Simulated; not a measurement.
# F4Cs2Ag, a composed functional: a self-consistent calculation at fixed positions

Program: an electronic-structure code (development build), plane waves with its own PAW datasets. The cell matches entry 1509284 of the Crystallography Open Database, at 1.007 times its volume per atom.

## Input

Lengths are in Å, energies in eV and positions fractional. Keys for the starting density, mixing and convergence are left out.

```yaml
crystal:
  lattice:
    - [-2.29550861, 2.29550861, 7.11151673]
    - [2.29550861, -2.29550861, 7.11151673]
    - [2.29550861, 2.29550861, -7.11151673]
  atoms:
    - { symbol: F, position: [0.15, 0.15, 0.0] }
    - { symbol: F, position: [0.85, 0.85, 0.0] }
    - { symbol: Cs, position: [0.36, 0.36, 0.0] }
    - { symbol: Cs, position: [0.64, 0.64, 0.0] }
    - { symbol: F, position: [0.5, 0.0, 0.5] }
    - { symbol: F, position: [0.0, 0.5, 0.5] }
    - { symbol: Ag, position: [0.0, 0.0, 0.0] }
kpoints:
  mp_grid: { grid: [4, 4, 6], shift: [0.0, 0.0, 0.0] }
magnetization:
  spin_polarized: false
scf:
  occupations: { method: fermi_dirac }
  lower_state_search: "off"
hamiltonian:
  pseudopotentials: { kind: paw }
  xc: { exchange: { rpw86: 0.75, b88: 0.25 }, correlation: pbe }
basis:
  ecutwfc: 420
```

## Result

- Free energy: -22324.4248 eV per cell, -3189.2035 eV per atom (its zero depends on the PAW datasets)
- Energy extrapolated to zero smearing: -22324.3766 eV per cell
- Valence electrons: 65
- k-points at the start of the run: 34
- Spin: not polarised

Electrons near each atom are the smooth valence density's integral over a sphere (radii in Å: F 0.96, Cs 1.40, Ag 1.40). The spheres may overlap, only waves up to 11 Å⁻¹ are summed, and the values aren't ionic charges.

| Atom | Electrons |
|---|---|
| F 1 | 6.65 |
| F 2 | 6.65 |
| Cs 3 | 6.69 |
| Cs 4 | 6.69 |
| F 5 | 6.65 |
| F 6 | 6.65 |
| Ag 7 | 17.89 |

Long-wave Fourier components of the smooth valence density, as its integral over the cell times exp(-iG·r), in electrons:

| h k l | d, Å | Re | Im |
|---|---|---|---|
| 1 1 -1 | 7.112 | 24.1 | 0.00 |
| 1 0 -1 | 4.369 | 16.2 | 0.00 |
| 0 1 0 | 4.369 | 16.2 | 0.00 |
| 0 1 -1 | 4.369 | 16.2 | 0.00 |
| 1 0 0 | 4.369 | 16.2 | 0.00 |
| 2 2 -2 | 3.556 | 8.62 | 0.00 |
| 2 1 -2 | 3.298 | 8.56 | 0.00 |
| 1 2 -2 | 3.298 | 8.56 | 0.00 |
| 1 2 -1 | 3.298 | 8.56 | 0.00 |
| 2 1 -1 | 3.298 | 8.56 | 0.00 |
| 1 -1 0 | 3.246 | 20.2 | 0.00 |
| 0 0 1 | 3.246 | 20.2 | 0.00 |
| 1 1 -2 | 2.953 | -3.07 | 0.00 |
| 2 0 -1 | 2.953 | -3.07 | 0.00 |

This state isn't known to be the ground state.
